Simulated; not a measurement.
# H6Fe3Mg2SnV, a composed functional: a self-consistent calculation at fixed positions

Program: an electronic-structure code (development build), plane waves with its own PAW datasets. The cell is a stack of two films. It was generated, and needn't be a real material.

## Input

Lengths are in Å, energies in eV and positions fractional. Keys for the starting density, mixing and convergence are left out.

```yaml
crystal:
  lattice:
    - [4.016205, -0.089229, 0.073488]
    - [1.930828, 3.808123, 0.143341]
    - [0.124172, 0.207979, 7.495784]
  atoms:
    - { symbol: H, position: [0.78562, 0.507384, 0.055672] }
    - { symbol: H, position: [0.972249, 0.172364, 0.349476] }
    - { symbol: H, position: [0.517216, 0.132307, 0.350091] }
    - { symbol: H, position: [0.344631, 0.51861, 0.06758] }
    - { symbol: H, position: [0.323585, 0.9707, 0.068151] }
    - { symbol: H, position: [0.993711, 0.644772, 0.3496] }
    - { symbol: Fe, position: [0.820387, 0.984563, 0.482216] }
    - { symbol: Mg, position: [0.824592, 0.003636, 0.070064] }
    - { symbol: Mg, position: [0.504503, 0.651847, 0.347909] }
    - { symbol: Sn, position: [0.305206, 0.497544, 0.597827] }
    - { symbol: V, position: [0.980018, 0.117709, 0.833431] }
    - { symbol: Fe, position: [0.632557, 0.81485, 0.728912] }
    - { symbol: Fe, position: [0.270199, 0.509162, 0.934094] }
kpoints:
  mp_grid: { grid: [5, 5, 3], shift: [0.0, 0.0, 0.5] }
magnetization:
  spin_polarized: false
scf:
  occupations: { method: fermi_dirac }
  lower_state_search: "off"
hamiltonian:
  pseudopotentials: { kind: paw }
  xc: { exchange: r2scan, correlation: pbe }
basis:
  ecutwfc: 500
```

## Result

- Free energy: -26347.5317 eV per cell, -2026.7332 eV per atom (its zero depends on the PAW datasets)
- Energy extrapolated to zero smearing: -26347.4298 eV per cell
- Valence electrons: 101
- k-points at the start of the run: 38
- Spin: not polarised

Electrons near each atom are the smooth valence density's integral over a sphere (radii in Å: H 0.66, Fe 1.40, Mg 1.40, Sn 1.40, V 1.40). The spheres may overlap, only waves up to 11 Å⁻¹ are summed, and the values aren't ionic charges.

| Atom | Electrons |
|---|---|
| H 1 | 0.60 |
| H 2 | 0.74 |
| H 3 | 0.75 |
| H 4 | 1.46 |
| H 5 | 0.63 |
| H 6 | 0.70 |
| Fe 7 | 16.98 |
| Mg 8 | 9.86 |
| Mg 9 | 9.49 |
| Sn 10 | 12.89 |
| V 11 | 12.57 |
| Fe 12 | 16.13 |
| Fe 13 | 16.64 |

Long-wave Fourier components of the smooth valence density, as its integral over the cell times exp(-iG·r), in electrons:

| h k l | d, Å | Re | Im |
|---|---|---|---|
| 0 0 1 | 7.483 | -3.53 | 22.1 |
| 0 1 0 | 3.845 | 5.51 | 13.0 |
| 0 0 2 | 3.742 | 10.8 | 10.2 |
| 1 0 0 | 3.622 | -2.50 | 7.27 |
| 0 1 1 | 3.502 | -6.57 | -8.79 |
| 1 1 0 | 3.495 | 12.7 | 23.5 |
| 0 1 -1 | 3.344 | -3.48 | -7.39 |
| 1 0 1 | 3.269 | 11.6 | -9.72 |
| 1 0 -1 | 3.252 | 3.93 | -11.4 |
| 1 1 1 | 3.239 | -0.14 | -8.13 |
| 1 1 -1 | 3.099 | 3.87 | 6.75 |
| 0 1 2 | 2.761 | 0.33 | -9.82 |
| 1 1 2 | 2.631 | 21.4 | 38.2 |
| 1 0 2 | 2.611 | 13.4 | -1.65 |

This state isn't known to be the ground state.
